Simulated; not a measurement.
# HfGe6Fe6, a composed functional: a self-consistent calculation at fixed positions

Program: an electronic-structure code (development build), plane waves with its own PAW datasets. The cell is strained, with displaced atoms. It was generated, and needn't be a real material.

## Input

Lengths are in Å, energies in eV and positions fractional. Keys for the starting density, mixing and convergence are left out.

```yaml
crystal:
  lattice:
    - [2.503104, 4.41097, 0.004337]
    - [-2.511448, 4.415787, -0.041811]
    - [0.073952, -0.034671, 7.99094]
  atoms:
    - { symbol: Hf, position: [0.96138, 0.003127, 0.016394] }
    - { symbol: Ge, position: [0.350418, 0.286087, 0.5037] }
    - { symbol: Ge, position: [0.614633, 0.67182, 0.482539] }
    - { symbol: Ge, position: [0.346579, 0.307346, 0.996944] }
    - { symbol: Ge, position: [0.654542, 0.72563, 0.998888] }
    - { symbol: Ge, position: [0.989802, 0.994281, 0.332235] }
    - { symbol: Ge, position: [0.060786, 0.984199, 0.662035] }
    - { symbol: Fe, position: [0.499145, 0.484066, 0.23359] }
    - { symbol: Fe, position: [0.490144, 0.967053, 0.240745] }
    - { symbol: Fe, position: [0.997307, 0.556087, 0.21881] }
    - { symbol: Fe, position: [0.998847, 0.516937, 0.734132] }
    - { symbol: Fe, position: [0.510866, 0.96542, 0.74447] }
    - { symbol: Fe, position: [0.463413, 0.534942, 0.760113] }
kpoints:
  mp_grid: { grid: [4, 4, 3], shift: [0.5, 0.5, 0.0] }
magnetization:
  spin_polarized: false
scf:
  occupations: { method: methfessel_paxton, width: 0.0211 }
  lower_state_search: "off"
hamiltonian:
  pseudopotentials: { kind: paw }
  xc: { exchange: { pbe: 0.69, slater: 0.31 }, correlation: pbesol }
basis:
  ecutwfc: 420
```

## Result

- Free energy: -67972.3307 eV per cell, -5228.6408 eV per atom (its zero depends on the PAW datasets)
- Energy extrapolated to zero smearing: -67972.3307 eV per cell
- Valence electrons: 206
- k-points at the start of the run: 24
- Spin: not polarised

Electrons near each atom are the smooth valence density's integral over a sphere (radii in Å: Hf 1.40, Ge 1.40, Fe 1.40). The spheres may overlap, only waves up to 11 Å⁻¹ are summed, and the values aren't ionic charges.

| Atom | Electrons |
|---|---|
| Hf 1 | 24.12 |
| Ge 2 | 13.13 |
| Ge 3 | 13.24 |
| Ge 4 | 13.52 |
| Ge 5 | 13.74 |
| Ge 6 | 13.25 |
| Ge 7 | 13.22 |
| Fe 8 | 16.19 |
| Fe 9 | 16.41 |
| Fe 10 | 16.20 |
| Fe 11 | 16.05 |
| Fe 12 | 16.34 |
| Fe 13 | 16.15 |

Long-wave Fourier components of the smooth valence density, as its integral over the cell times exp(-iG·r), in electrons:

| h k l | d, Å | Re | Im |
|---|---|---|---|
| 0 0 1 | 7.990 | 15.2 | -3.27 |
| 1 1 0 | 4.413 | -7.73 | 3.53 |
| 0 1 0 | 4.363 | 3.81 | 14.1 |
| 1 0 0 | 4.356 | -12.5 | -2.85 |
| 0 0 2 | 3.995 | -23.7 | -13.2 |
| 1 1 -1 | 3.877 | -0.52 | 13.8 |
| 0 1 -1 | 3.862 | 8.28 | 3.97 |
| 1 1 1 | 3.849 | 9.79 | 6.39 |
| 1 0 1 | 3.844 | 16.5 | 6.23 |
| 1 0 -1 | 3.806 | 2.45 | 9.81 |
| 0 1 1 | 3.797 | 7.40 | -1.26 |
| 0 1 -2 | 2.977 | 17.1 | -12.9 |
| 1 1 -2 | 2.974 | 6.19 | -0.80 |
| 1 0 2 | 2.962 | 2.99 | -2.21 |

This state isn't known to be the ground state.
